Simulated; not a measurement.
# Ni3SiCo6W2, LDA: a self-consistent calculation at fixed positions

Program: an electronic-structure code (development build), plane waves with its own PAW datasets. The cell is a stack of two films. It was generated, and needn't be a real material.

## Input

Lengths are in Å, energies in eV and positions fractional. Keys for the starting density, mixing and convergence are left out.

```yaml
crystal:
  lattice:
    - [5.040605, 0.006538, -0.020073]
    - [0.004941, 3.843022, -0.088934]
    - [-0.029568, -0.17336, 7.541671]
  atoms:
    - { symbol: Ni, position: [0.138059, 0.77327, 0.065784] }
    - { symbol: Ni, position: [0.86464, 0.344188, 0.232307] }
    - { symbol: Ni, position: [0.609798, 0.841135, 0.096978] }
    - { symbol: Si, position: [0.364586, 0.334392, 0.241719] }
    - { symbol: Co, position: [0.178361, 0.413864, 0.544423] }
    - { symbol: Co, position: [0.15597, 0.908496, 0.724795] }
    - { symbol: Co, position: [0.451308, 0.369994, 0.83173] }
    - { symbol: Co, position: [0.666788, 0.848148, 0.765391] }
    - { symbol: Co, position: [0.686924, 0.457458, 0.538962] }
    - { symbol: Co, position: [0.428475, 0.921642, 0.431176] }
    - { symbol: W, position: [0.906022, 0.405169, 0.842365] }
    - { symbol: W, position: [0.931547, 0.923198, 0.417404] }
kpoints:
  mp_grid: { grid: [4, 5, 3], shift: [0.5, 0.5, 0.5] }
magnetization:
  spin_polarized: false
scf:
  occupations: { method: fermi_dirac }
  lower_state_search: "off"
hamiltonian:
  pseudopotentials: { kind: paw }
  xc: lda
basis:
  ecutwfc: 420
```

## Result

- Free energy: -68563.1922 eV per cell, -5713.5994 eV per atom (its zero depends on the PAW datasets)
- Energy extrapolated to zero smearing: -68562.9807 eV per cell
- Valence electrons: 188
- k-points at the start of the run: 30
- Spin: not polarised

Electrons near each atom are the smooth valence density's integral over a sphere (radii in Å: Ni 1.38, Si 1.40, Co 1.39, W 1.40). The spheres may overlap, only waves up to 11 Å⁻¹ are summed, and the values aren't ionic charges.

| Atom | Electrons |
|---|---|
| Ni 1 | 17.77 |
| Ni 2 | 18.19 |
| Ni 3 | 17.77 |
| Si 4 | 3.57 |
| Co 5 | 17.37 |
| Co 6 | 17.26 |
| Co 7 | 17.15 |
| Co 8 | 17.56 |
| Co 9 | 17.39 |
| Co 10 | 17.24 |
| W 11 | 12.88 |
| W 12 | 12.79 |

Long-wave Fourier components of the smooth valence density, as its integral over the cell times exp(-iG·r), in electrons:

| h k l | d, Å | Re | Im |
|---|---|---|---|
| 0 0 1 | 7.535 | -11.0 | 14.9 |
| 1 0 0 | 5.040 | -0.50 | 8.58 |
| 1 0 -1 | 4.205 | -9.65 | 13.1 |
| 1 0 1 | 4.175 | 8.79 | -4.76 |
| 0 1 0 | 3.840 | -1.32 | 17.2 |
| 0 0 2 | 3.768 | -1.02 | -5.37 |
| 0 1 -1 | 3.487 | 3.22 | 21.9 |
| 0 1 1 | 3.359 | 5.72 | 8.73 |
| 1 1 0 | 3.058 | -2.33 | -15.9 |
| 1 -1 0 | 3.051 | -13.3 | -2.32 |
| 1 0 -2 | 3.029 | -3.83 | -4.94 |
| 1 0 2 | 3.007 | -8.26 | -25.4 |
| 1 1 -1 | 2.875 | 17.0 | 10.8 |
| 1 -1 1 | 2.860 | 7.33 | 28.1 |

This state isn't known to be the ground state.
